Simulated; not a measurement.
# Dy2Au4, r2SCAN: a self-consistent calculation at fixed positions

Program: an electronic-structure code (development build), plane waves with its own PAW datasets. The cell matches entry 1510389 of the Crystallography Open Database, at 0.977 times its volume per atom.

## Input

Lengths are in Å, energies in eV and positions fractional. Keys for the starting density, mixing and convergence are left out.

```yaml
crystal:
  lattice:
    - [0.0, 3.65387347, 0.0]
    - [1.82693673, -1.82693673, 4.43684635]
    - [-3.65387347, 0.0, 8.87369271]
  atoms:
    - { symbol: Dy, position: [0.0, 0.0, 0.0] }
    - { symbol: Dy, position: [0.5, 0.0, 0.5] }
    - { symbol: Au, position: [0.165, 0.33, 0.165] }
    - { symbol: Au, position: [0.665, 0.33, 0.665] }
    - { symbol: Au, position: [0.335, 0.67, 0.335] }
    - { symbol: Au, position: [0.835, 0.67, 0.835] }
kpoints:
  mp_grid: { grid: [6, 5, 3], shift: [0.5, 0.5, 0.0] }
magnetization:
  spin_polarized: true
scf:
  occupations: { method: gaussian, width: 0.2504 }
hamiltonian:
  pseudopotentials: { kind: paw }
  xc: r2scan
basis:
  ecutwfc: 500
```

## Result

- Free energy: -73895.6013 eV per cell, -12315.9335 eV per atom (its zero depends on the PAW datasets)
- Energy extrapolated to zero smearing: -73895.5239 eV per cell
- Valence electrons: 116
- k-points at the start of the run: 45
- Spin: collinear
- Total spin moment of the cell: about 9.7 μB

Electrons near each atom are the smooth valence density's integral over a sphere (radii in Å: Dy 1.40, Au 1.40). The spheres may overlap, only waves up to 11 Å⁻¹ are summed, and the values aren't ionic charges. The spin moments are the program's own, from other spheres that don't overlap.

| Atom | Electrons | Spin moment, μB |
|---|---|---|
| Dy 1 | 17.88 | 4.81 |
| Dy 2 | 17.88 | 4.81 |
| Au 3 | 17.99 | -0.01 |
| Au 4 | 17.99 | -0.01 |
| Au 5 | 17.99 | -0.01 |
| Au 6 | 17.99 | -0.01 |

Long-wave Fourier components of the smooth valence density, as its integral over the cell times exp(-iG·r), in electrons:

| h k l | d, Å | Re | Im |
|---|---|---|---|
| 0 1 2 | 4.437 | -1.02 | 0.00 |
| 1 0 1 | 3.379 | 2.21 | 0.00 |
| 1 -1 -1 | 3.379 | 2.21 | 0.00 |
| 0 0 2 | 3.379 | 2.24 | 0.00 |
| 0 1 0 | 3.379 | 2.23 | 0.00 |
| 1 0 -1 | 2.584 | 62.7 | 0.00 |
| 1 -1 1 | 2.584 | 62.7 | 0.00 |
| 0 1 4 | 2.299 | 54.8 | 0.00 |
| 1 -2 -3 | 2.299 | 54.8 | 0.00 |
| 1 1 3 | 2.299 | 54.8 | 0.00 |
| 0 2 2 | 2.299 | 54.8 | 0.00 |
| 1 0 3 | 2.233 | 1.66 | 0.00 |
| 1 -1 -3 | 2.233 | 1.67 | 0.00 |
| 1 1 1 | 2.233 | 1.66 | 0.00 |

This state isn't known to be the ground state. An open f shell has many self-consistent states, and a run often ends in a higher one.
